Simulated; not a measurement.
# Si2LaNi2, a composed functional: a self-consistent calculation at fixed positions

Program: an electronic-structure code (development build), plane waves with its own PAW datasets. The cell is a known structure type with other elements put in, then strained and with its atoms displaced. It was generated, and needn't be a real material.

## Input

Lengths are in Å, energies in eV and positions fractional. Keys for the starting density, mixing and convergence are left out.

```yaml
crystal:
  lattice:
    - [-0.065952, 4.031406, 0.027819]
    - [4.215717, -0.065952, -0.047944]
    - [2.12964, 1.950954, -4.90028]
  atoms:
    - { symbol: Si, position: [0.366671, 0.365185, 0.250616] }
    - { symbol: Si, position: [0.618959, 0.640954, 0.735977] }
    - { symbol: La, position: [0.013478, 0.000405, 0.990328] }
    - { symbol: Ni, position: [0.746813, 0.24661, 0.513077], spin: 2.0 }
    - { symbol: Ni, position: [0.268548, 0.76491, 0.48691], spin: -2.0 }
kpoints:
  mp_grid: { grid: [5, 5, 4], shift: [0, 0, 0] }
magnetization:
  spin_polarized: true
scf:
  occupations: { method: fermi_dirac, width: 0.0244 }
hamiltonian:
  pseudopotentials: { kind: paw }
  xc: { exchange: pbesol, correlation: pbesol, exx: { coeff: 0.208 } }
basis:
  ecutwfc: 420
```

## Result

- Free energy: -19062.8559 eV per cell, -3812.5712 eV per atom (its zero depends on the PAW datasets)
- Energy extrapolated to zero smearing: -19062.8557 eV per cell
- Valence electrons: 55
- k-points at the start of the run: 51
- Spin: collinear
- Total spin moment of the cell: about -1.6 μB

Electrons near each atom are the smooth valence density's integral over a sphere (radii in Å: Si 1.40, La 1.40, Ni 1.38). The spheres may overlap, only waves up to 11 Å⁻¹ are summed, and the values aren't ionic charges. The spin moments are the program's own, from other spheres that don't overlap.

| Atom | Electrons | Spin moment, μB |
|---|---|---|
| Si 1 | 3.55 | -0.03 |
| Si 2 | 3.62 | -0.03 |
| La 3 | 8.22 | -0.04 |
| Ni 4 | 17.82 | -0.75 |
| Ni 5 | 17.84 | -0.74 |

Long-wave Fourier components of the smooth valence density, as its integral over the cell times exp(-iG·r), in electrons:

| h k l | d, Å | Re | Im |
|---|---|---|---|
| 0 0 1 | 4.889 | -25.0 | 0.43 |
| 0 1 1 | 3.901 | 3.76 | 0.25 |
| 0 1 0 | 3.838 | 5.03 | -0.03 |
| 1 0 0 | 3.743 | 0.96 | -0.49 |
| 1 0 1 | 3.709 | 2.68 | -0.33 |
| 1 -1 0 | 2.959 | -21.3 | 0.16 |
| 1 1 1 | 2.867 | -21.2 | 2.31 |
| 0 1 2 | 2.606 | 1.22 | 0.52 |
| 1 -1 -1 | 2.560 | 27.8 | -0.71 |
| 0 1 -1 | 2.551 | 0.29 | -0.11 |
| 1 0 -1 | 2.550 | 7.42 | -0.58 |
| 1 0 2 | 2.518 | 5.95 | 0.11 |
| 1 -1 1 | 2.504 | 27.2 | -0.37 |
| 1 1 2 | 2.480 | 27.0 | -1.99 |

This state isn't known to be the ground state.
